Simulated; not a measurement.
# Pd2Sm2, LDA: a self-consistent calculation at fixed positions

Program: an electronic-structure code (development build), plane waves with its own PAW datasets. The cell is a known structure type with other elements put in, at an estimated volume. It was generated, and needn't be a real material.

## Input

Lengths are in Å, energies in eV and positions fractional. Keys for the starting density, mixing and convergence are left out.

```yaml
crystal:
  lattice:
    - [3.55841261, 0.0, 3.55841261]
    - [0.0, 3.55841261, 0.0]
    - [3.55841261, 0.0, -3.55841261]
  atoms:
    - { symbol: Pd, position: [0.0, 0.5, 0.5], spin: 1.0 }
    - { symbol: Pd, position: [0.5, 0.5, 0.0], spin: 1.0 }
    - { symbol: Sm, position: [0.0, 0.0, 0.0], spin: 5.0 }
    - { symbol: Sm, position: [0.5, 0.0, 0.5], spin: 5.0 }
kpoints:
  mp_grid: { grid: [4, 5, 4], shift: [0.0, 0.5, 0.0] }
magnetization:
  spin_polarized: true
  magnetic_field: -7.7
scf:
  occupations: { method: fermi_dirac, width: 0.0682 }
hamiltonian:
  pseudopotentials: { kind: paw }
  xc: lda
basis:
  ecutwfc: 420
```

## Result

- Free energy: -29788.6182 eV per cell, -7447.1546 eV per atom (its zero depends on the PAW datasets)
- Energy extrapolated to zero smearing: -29788.4348 eV per cell
- Valence electrons: 68
- k-points at the start of the run: 18
- Spin: collinear
- Total spin moment of the cell: about -11.6 μB

Electrons near each atom are the smooth valence density's integral over a sphere (radii in Å: Pd 1.40, Sm 1.40). The spheres may overlap, only waves up to 11 Å⁻¹ are summed, and the values aren't ionic charges. The spin moments are the program's own, from other spheres that don't overlap.

| Atom | Electrons | Spin moment, μB |
|---|---|---|
| Pd 1 | 17.28 | 0.03 |
| Pd 2 | 17.28 | 0.03 |
| Sm 3 | 13.79 | -5.59 |
| Sm 4 | 13.79 | -5.59 |

Long-wave Fourier components of the smooth valence density, as the integral over the cell of the density times exp(-iG·r), in electrons:

| h k l | d, Å | Re | Im |
|---|---|---|---|
| 0 1 0 | 3.558 | -6.11 | 0.00 |
| 1 0 1 | 3.558 | -6.13 | 0.00 |
| 1 0 -1 | 3.558 | -6.13 | 0.00 |
| 0 0 2 | 2.516 | 34.2 | 0.00 |
| 1 1 1 | 2.516 | 34.2 | 0.00 |
| 1 1 -1 | 2.516 | 34.2 | 0.00 |
| 1 -1 1 | 2.516 | 34.2 | 0.00 |
| 1 -1 -1 | 2.516 | 34.2 | 0.00 |
| 2 0 0 | 2.516 | 34.2 | 0.00 |
| 0 1 2 | 2.054 | -4.34 | 0.00 |
| 0 1 -2 | 2.054 | -4.34 | 0.00 |
| 2 1 0 | 2.054 | -4.34 | 0.00 |
| 2 -1 0 | 2.054 | -4.34 | 0.00 |
| 0 2 0 | 1.779 | 20.3 | 0.00 |

This state isn't known to be the ground state. An open f shell has many self-consistent states, and a run often ends in a higher one.
